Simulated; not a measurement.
# Br4Ag4Pb2, PBEsol: a self-consistent calculation at fixed positions

Program: an electronic-structure code (development build), plane waves with its own PAW datasets. The cell is a known structure type with other elements put in, at an estimated volume. It was generated, and needn't be a real material.

## Input

Lengths are in Å, energies in eV and positions fractional. Keys for the starting density, mixing and convergence are left out.

```yaml
crystal:
  lattice:
    - [8.198922, 0.0, 0.0]
    - [0.0, 8.198922, 0.0]
    - [0.0, 0.0, 3.901985]
  atoms:
    - { symbol: Br, position: [0.1733, 0.6733, 0.5] }
    - { symbol: Br, position: [0.3267, 0.1733, 0.5] }
    - { symbol: Br, position: [0.8267, 0.3267, 0.5] }
    - { symbol: Br, position: [0.6733, 0.8267, 0.5] }
    - { symbol: Ag, position: [0.62284, 0.12284, 0.0] }
    - { symbol: Ag, position: [0.87716, 0.62284, 0.0] }
    - { symbol: Ag, position: [0.37716, 0.87716, 0.0] }
    - { symbol: Ag, position: [0.12284, 0.37716, 0.0] }
    - { symbol: Pb, position: [0.0, 0.0, 0.0] }
    - { symbol: Pb, position: [0.5, 0.5, 0.0] }
kpoints:
  mp_grid: { grid: [3, 3, 5], shift: [0.0, 0.0, 0.5] }
magnetization:
  spin_polarized: false
scf:
  occupations: { method: gaussian, width: 0.0473 }
  lower_state_search: "off"
hamiltonian:
  pseudopotentials: { kind: paw }
  xc: pbesol
basis:
  ecutwfc: 420
```

## Result

- Free energy: -64544.0584 eV per cell, -6454.4058 eV per atom (its zero depends on the PAW datasets)
- Energy extrapolated to zero smearing: -64544.0544 eV per cell
- Valence electrons: 132
- k-points at the start of the run: 9
- Spin: not polarised

Electrons near each atom are the smooth valence density's integral over a sphere (radii in Å: Br 1.40, Ag 1.40, Pb 1.40). The spheres may overlap, only waves up to 11 Å⁻¹ are summed, and the values aren't ionic charges.

| Atom | Electrons |
|---|---|
| Br 1 | 5.94 |
| Br 2 | 5.94 |
| Br 3 | 5.94 |
| Br 4 | 5.94 |
| Ag 5 | 17.85 |
| Ag 6 | 17.85 |
| Ag 7 | 17.85 |
| Ag 8 | 17.85 |
| Pb 9 | 11.82 |
| Pb 10 | 11.82 |

Long-wave Fourier components of the smooth valence density, as its integral over the cell times exp(-iG·r), in electrons:

| h k l | d, Å | Re | Im |
|---|---|---|---|
| 1 1 0 | 5.798 | -16.5 | 0.00 |
| 1 -1 0 | 5.798 | -16.5 | 0.00 |
| 0 2 0 | 4.099 | 10.9 | 0.00 |
| 2 0 0 | 4.099 | 10.9 | 0.00 |
| 0 0 1 | 3.902 | 60.9 | 0.00 |
| 1 2 0 | 3.667 | 28.6 | 0.00 |
| 1 -2 0 | 3.667 | -28.6 | 0.00 |
| 2 1 0 | 3.667 | -28.6 | 0.00 |
| 2 -1 0 | 3.667 | 28.6 | 0.00 |
| 1 1 1 | 3.237 | -8.59 | 0.00 |
| 1 1 -1 | 3.237 | -8.59 | 0.00 |
| 1 -1 1 | 3.237 | -8.59 | 0.00 |
| 1 -1 -1 | 3.237 | -8.59 | 0.00 |
| 2 2 0 | 2.899 | 17.8 | 0.00 |

This state isn't known to be the ground state.
